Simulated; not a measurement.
# GaTiCo2, a composed functional: a self-consistent calculation at fixed positions

Program: an electronic-structure code (development build), plane waves with its own PAW datasets. The cell is strained, with displaced atoms. It was generated, and needn't be a real material.

## Input

Lengths are in Å, energies in eV and positions fractional. Keys for the starting density, mixing and convergence are left out.

```yaml
crystal:
  lattice:
    - [0.01446, 2.886326, 2.855023]
    - [3.011962, -0.005479, 2.874961]
    - [3.012291, 2.906594, -0.005808]
  atoms:
    - { symbol: Ga, position: [0.021976, 0.035514, 0.964262] }
    - { symbol: Ti, position: [0.490953, 0.489609, 0.535484] }
    - { symbol: Co, position: [0.262696, 0.263408, 0.226596] }
    - { symbol: Co, position: [0.74212, 0.742255, 0.78978] }
kpoints:
  mp_grid: { grid: [5, 5, 5], shift: [0.0, 0.5, 0.5] }
magnetization:
  spin_polarized: false
scf:
  occupations: { method: fermi_dirac }
  lower_state_search: "off"
hamiltonian:
  pseudopotentials: { kind: paw }
  xc: { exchange: r2scan, correlation: pbesol }
basis:
  ecutwfc: 500
```

## Result

- Free energy: -16576.0467 eV per cell, -4144.0117 eV per atom (its zero depends on the PAW datasets)
- Energy extrapolated to zero smearing: -16575.9944 eV per cell
- Valence electrons: 59
- k-points at the start of the run: 63
- Spin: not polarised

Electrons near each atom are the smooth valence density's integral over a sphere (radii in Å: Ga 1.40, Ti 1.40, Co 1.39). The spheres may overlap, only waves up to 11 Å⁻¹ are summed, and the values aren't ionic charges.

| Atom | Electrons |
|---|---|
| Ga 1 | 12.55 |
| Ti 2 | 11.25 |
| Co 3 | 17.01 |
| Co 4 | 16.99 |

Long-wave Fourier components of the smooth valence density, as the integral over the cell of the density times exp(-iG·r), in electrons:

| h k l | d, Å | Re | Im |
|---|---|---|---|
| 0 0 1 | 3.385 | 7.01 | 3.67 |
| 0 1 0 | 3.385 | -0.29 | -2.65 |
| 1 1 1 | 3.375 | -0.13 | -0.37 |
| 1 0 0 | 3.353 | -0.08 | -1.76 |
| 0 1 1 | 3.005 | -8.73 | 0.60 |
| 1 0 1 | 2.899 | -8.71 | 1.24 |
| 1 1 0 | 2.868 | -9.24 | -1.48 |
| 1 1 2 | 2.092 | 30.9 | -3.56 |
| 1 -1 0 | 2.081 | 31.9 | 0.61 |
| 1 2 1 | 2.080 | 31.4 | -4.70 |
| 1 0 -1 | 2.070 | 30.4 | -0.47 |
| 0 1 -1 | 2.048 | 29.9 | -1.03 |
| 2 1 1 | 2.030 | 30.9 | -4.04 |
| 1 2 2 | 1.801 | 5.71 | -0.33 |

This state isn't known to be the ground state. Spin polarisation was switched off, and a magnetic state may lie much lower.
